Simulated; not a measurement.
# Ag4Pr3, PBE: a self-consistent calculation at fixed positions

Program: an electronic-structure code (development build), plane waves with its own PAW datasets. The cell is a crystal's, with a point defect. It was generated, and needn't be a real material.

## Input

Lengths are in Å, energies in eV and positions fractional. Keys for the starting density, mixing and convergence are left out.

```yaml
crystal:
  lattice:
    - [3.660161, 0.010005, -3.765336]
    - [-0.107041, 7.607145, -0.127051]
    - [3.642307, -0.117046, 3.747482]
  atoms:
    - { symbol: Ag, position: [0.003369, 0.006198, 0.982784] }
    - { symbol: Ag, position: [0.010188, 0.5049, 0.012089] }
    - { symbol: Ag, position: [0.494884, 0.991285, 0.498632] }
    - { symbol: Ag, position: [0.491048, 0.499586, 0.490138] }
    - { symbol: Pr, position: [0.992682, 0.247966, 0.511749] }
    - { symbol: Pr, position: [0.997792, 0.748235, 0.497919] }
    - { symbol: Pr, position: [0.502083, 0.256327, 0.01443] }
kpoints:
  mp_grid: { grid: [4, 3, 4], shift: [0.0, 0.0, 0.0] }
magnetization:
  spin_polarized: false
scf:
  occupations: { method: fermi_dirac }
  lower_state_search: "off"
hamiltonian:
  pseudopotentials: { kind: paw }
  xc: pbe
basis:
  ecutwfc: 420
```

## Result

- Free energy: -51163.8619 eV per cell, -7309.1231 eV per atom (its zero depends on the PAW datasets)
- Energy extrapolated to zero smearing: -51163.0552 eV per cell
- Valence electrons: 115
- k-points at the start of the run: 26
- Spin: not polarised

Electrons near each atom are the smooth valence density's integral over a sphere (radii in Å: Ag 1.40, Pr 1.40). The spheres may overlap, only waves up to 11 Å⁻¹ are summed, and the values aren't ionic charges.

| Atom | Electrons |
|---|---|
| Ag 1 | 18.03 |
| Ag 2 | 18.03 |
| Ag 3 | 18.01 |
| Ag 4 | 18.03 |
| Pr 5 | 10.40 |
| Pr 6 | 10.35 |
| Pr 7 | 10.37 |

Long-wave Fourier components of the smooth valence density, as its integral over the cell times exp(-iG·r), in electrons:

| h k l | d, Å | Re | Im |
|---|---|---|---|
| 0 1 0 | 7.601 | -0.45 | -10.3 |
| 1 0 0 | 5.249 | 9.39 | -2.17 |
| 0 0 1 | 5.220 | -9.50 | -0.92 |
| 0 1 -1 | 4.394 | -0.47 | -12.9 |
| 1 1 0 | 4.325 | 0.78 | 8.25 |
| 1 -1 0 | 4.314 | -0.06 | -6.16 |
| 0 1 1 | 4.217 | -0.32 | -5.19 |
| 0 2 0 | 3.801 | 36.2 | -0.12 |
| 1 0 -1 | 3.755 | 36.0 | -2.90 |
| 1 0 1 | 3.650 | 35.6 | 2.27 |
| 1 1 -1 | 3.413 | -1.27 | 5.45 |
| 1 -1 1 | 3.328 | -0.70 | -4.75 |
| 1 -1 -1 | 3.322 | 1.44 | -8.26 |
| 1 1 1 | 3.254 | 1.43 | 8.53 |

This state isn't known to be the ground state.
